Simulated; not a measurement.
# Ru2Br6Ca3SiO, a composed functional: a self-consistent calculation at fixed positions

Program: an electronic-structure code (development build), plane waves with its own PAW datasets. The cell is a stack of two films. It was generated, and needn't be a real material.

## Input

Lengths are in Å, energies in eV and positions fractional. Keys for the starting density, mixing and convergence are left out.

```yaml
crystal:
  lattice:
    - [5.323255, -0.009599, -0.010236]
    - [-0.011946, 6.558395, -0.019374]
    - [-0.018964, -0.028841, 9.724685]
  atoms:
    - { symbol: Ru, position: [0.232017, 0.413947, 0.312795] }
    - { symbol: Ru, position: [0.735516, 0.43021, 0.314007] }
    - { symbol: Br, position: [0.463864, 0.572879, 0.514417] }
    - { symbol: Br, position: [0.013357, 0.269538, 0.496038] }
    - { symbol: Br, position: [0.469808, 0.085252, 0.309815] }
    - { symbol: Br, position: [0.00909, 0.289825, 0.134703] }
    - { symbol: Br, position: [0.48775, 0.591803, 0.106174] }
    - { symbol: Br, position: [0.986208, 0.70339, 0.313204] }
    - { symbol: Ca, position: [0.342634, 0.397307, 0.750829] }
    - { symbol: Ca, position: [0.301349, 0.883067, 0.753231] }
    - { symbol: Ca, position: [0.819476, 0.662532, 0.901707] }
    - { symbol: Si, position: [0.801338, 0.19018, 0.917414] }
    - { symbol: O, position: [0.286648, 0.67643, 0.891005] }
kpoints:
  mp_grid: { grid: [4, 3, 2], shift: [0.5, 0.0, 0.5] }
magnetization:
  spin_polarized: false
scf:
  occupations: { method: fermi_dirac, width: 0.0121 }
  lower_state_search: "off"
hamiltonian:
  pseudopotentials: { kind: paw }
  xc: { exchange: slater, correlation: lda }
basis:
  ecutwfc: 420
```

## Result

- Free energy: -34163.7937 eV per cell, -2627.9841 eV per atom (its zero depends on the PAW datasets)
- Energy extrapolated to zero smearing: -34163.7894 eV per cell
- Valence electrons: 114
- k-points at the start of the run: 12
- Spin: not polarised

Electrons near each atom are the smooth valence density's integral over a sphere (radii in Å: Ru 1.40, Br 1.40, Ca 1.40, Si 1.40, O 0.95). The spheres may overlap, only waves up to 11 Å⁻¹ are summed, and the values aren't ionic charges.

| Atom | Electrons |
|---|---|
| Ru 1 | 15.74 |
| Ru 2 | 15.45 |
| Br 3 | 6.22 |
| Br 4 | 6.25 |
| Br 5 | 6.10 |
| Br 6 | 6.43 |
| Br 7 | 6.12 |
| Br 8 | 6.46 |
| Ca 9 | 8.55 |
| Ca 10 | 8.85 |
| Ca 11 | 8.44 |
| Si 12 | 2.95 |
| O 13 | 5.64 |

Long-wave Fourier components of the smooth valence density, as its integral over the cell times exp(-iG·r), in electrons:

| h k l | d, Å | Re | Im |
|---|---|---|---|
| 0 0 1 | 9.725 | -4.64 | -19.0 |
| 0 1 0 | 6.558 | -40.2 | -6.39 |
| 0 1 -1 | 5.452 | 23.1 | -5.35 |
| 0 1 1 | 5.422 | -13.3 | 31.4 |
| 1 0 0 | 5.323 | -3.54 | -12.6 |
| 0 0 2 | 4.862 | -25.1 | 30.4 |
| 1 0 -1 | 4.677 | -9.60 | 10.6 |
| 1 0 1 | 4.662 | 11.9 | -2.21 |
| 1 -1 0 | 4.141 | 1.17 | 4.30 |
| 1 1 0 | 4.126 | 1.56 | -5.72 |
| 0 1 -2 | 3.917 | 10.2 | 19.6 |
| 0 1 2 | 3.895 | 3.70 | -6.13 |
| 1 -1 1 | 3.811 | -1.85 | 0.55 |
| 1 -1 -1 | 3.808 | -0.54 | -1.49 |

This state isn't known to be the ground state.
